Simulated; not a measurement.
# Pr4Hg4O4As4, r2SCAN: a self-consistent calculation at fixed positions

Program: an electronic-structure code (development build), plane waves with its own PAW datasets. The cell is a known structure type with other elements put in, then strained and with its atoms displaced. It was generated, and needn't be a real material.

## Input

Lengths are in Å, energies in eV and positions fractional. Keys for the starting density, mixing and convergence are left out.

```yaml
crystal:
  lattice:
    - [8.298553, 0.025281, 0.095709]
    - [0.01264, 4.128219, 0.013971]
    - [0.103214, 0.030133, 8.832382]
  atoms:
    - { symbol: Pr, position: [0.100226, 0.263886, 0.182458], spin: 2.0 }
    - { symbol: Pr, position: [0.641218, 0.274776, 0.148878], spin: 2.0 }
    - { symbol: Pr, position: [0.370944, 0.762151, 0.871521], spin: 2.0 }
    - { symbol: Pr, position: [0.889262, 0.788201, 0.871558], spin: 2.0 }
    - { symbol: Hg, position: [0.344857, 0.230899, 0.502255] }
    - { symbol: Hg, position: [0.868488, 0.207122, 0.492621] }
    - { symbol: Hg, position: [0.128865, 0.744428, 0.510088] }
    - { symbol: Hg, position: [0.632669, 0.768219, 0.496124] }
    - { symbol: O, position: [0.366709, 0.244307, 0.998993] }
    - { symbol: O, position: [0.877763, 0.212158, 0.003445] }
    - { symbol: O, position: [0.133441, 0.741493, 0.997817] }
    - { symbol: O, position: [0.639689, 0.821349, 0.043607] }
    - { symbol: As, position: [0.114594, 0.228592, 0.64586] }
    - { symbol: As, position: [0.601642, 0.225818, 0.63053] }
    - { symbol: As, position: [0.330697, 0.747967, 0.339231] }
    - { symbol: As, position: [0.855668, 0.821594, 0.316355] }
kpoints:
  mp_grid: { grid: [2, 4, 2], shift: [0.0, 0.0, 0.5] }
magnetization:
  spin_polarized: true
scf:
  occupations: { method: fermi_dirac }
hamiltonian:
  pseudopotentials: { kind: paw }
  xc: r2scan
basis:
  ecutwfc: 500
```

## Result

- Free energy: -104846.0612 eV per cell, -6552.8788 eV per atom (its zero depends on the PAW datasets)
- Energy extrapolated to zero smearing: -104846.0141 eV per cell
- Valence electrons: 216
- k-points at the start of the run: 8
- Spin: collinear

Electrons near each atom are the smooth valence density's integral over a sphere (radii in Å: Pr 1.40, Hg 1.40, O 0.95, As 1.40). The spheres may overlap, only waves up to 11 Å⁻¹ are summed, and the values aren't ionic charges. The spin moments are the program's own, from other spheres that don't overlap.

| Atom | Electrons | Spin moment, μB |
|---|---|---|
| Pr 1 | 10.36 | 2.02 |
| Pr 2 | 10.55 | 1.83 |
| Pr 3 | 10.42 | 1.91 |
| Pr 4 | 10.50 | 1.88 |
| Hg 5 | 19.22 | -0.01 |
| Hg 6 | 19.16 | 0.00 |
| Hg 7 | 19.29 | -0.01 |
| Hg 8 | 19.12 | 0.00 |
| O 9 | 5.65 | -0.06 |
| O 10 | 5.75 | -0.05 |
| O 11 | 5.68 | -0.05 |
| O 12 | 5.72 | -0.06 |
| As 13 | 14.85 | -0.01 |
| As 14 | 14.71 | -0.01 |
| As 15 | 14.67 | -0.02 |
| As 16 | 14.69 | -0.02 |

Long-wave Fourier components of the smooth valence density, as its integral over the cell times exp(-iG·r), in electrons:

| h k l | d, Å | Re | Im |
|---|---|---|---|
| 0 0 1 | 8.831 | -55.8 | -8.06 |
| 1 0 0 | 8.297 | 6.97 | -2.55 |
| 1 0 1 | 6.118 | 5.43 | 2.09 |
| 1 0 -1 | 5.978 | -5.95 | 6.79 |
| 0 0 2 | 4.415 | 57.3 | -4.49 |
| 2 0 0 | 4.148 | -13.4 | -2.11 |
| 0 1 0 | 4.128 | 19.7 | -0.96 |
| 1 0 2 | 3.936 | 0.04 | 1.96 |
| 1 0 -2 | 3.861 | -7.89 | -3.59 |
| 2 0 1 | 3.789 | 21.7 | 20.4 |
| 0 1 1 | 3.749 | 7.16 | 6.29 |
| 0 1 -1 | 3.730 | -20.9 | 5.58 |
| 2 0 -1 | 3.722 | -4.34 | -2.60 |
| 1 1 0 | 3.705 | 4.64 | 9.64 |

This state isn't known to be the ground state. An open f shell has many self-consistent states, and a run often ends in a higher one.
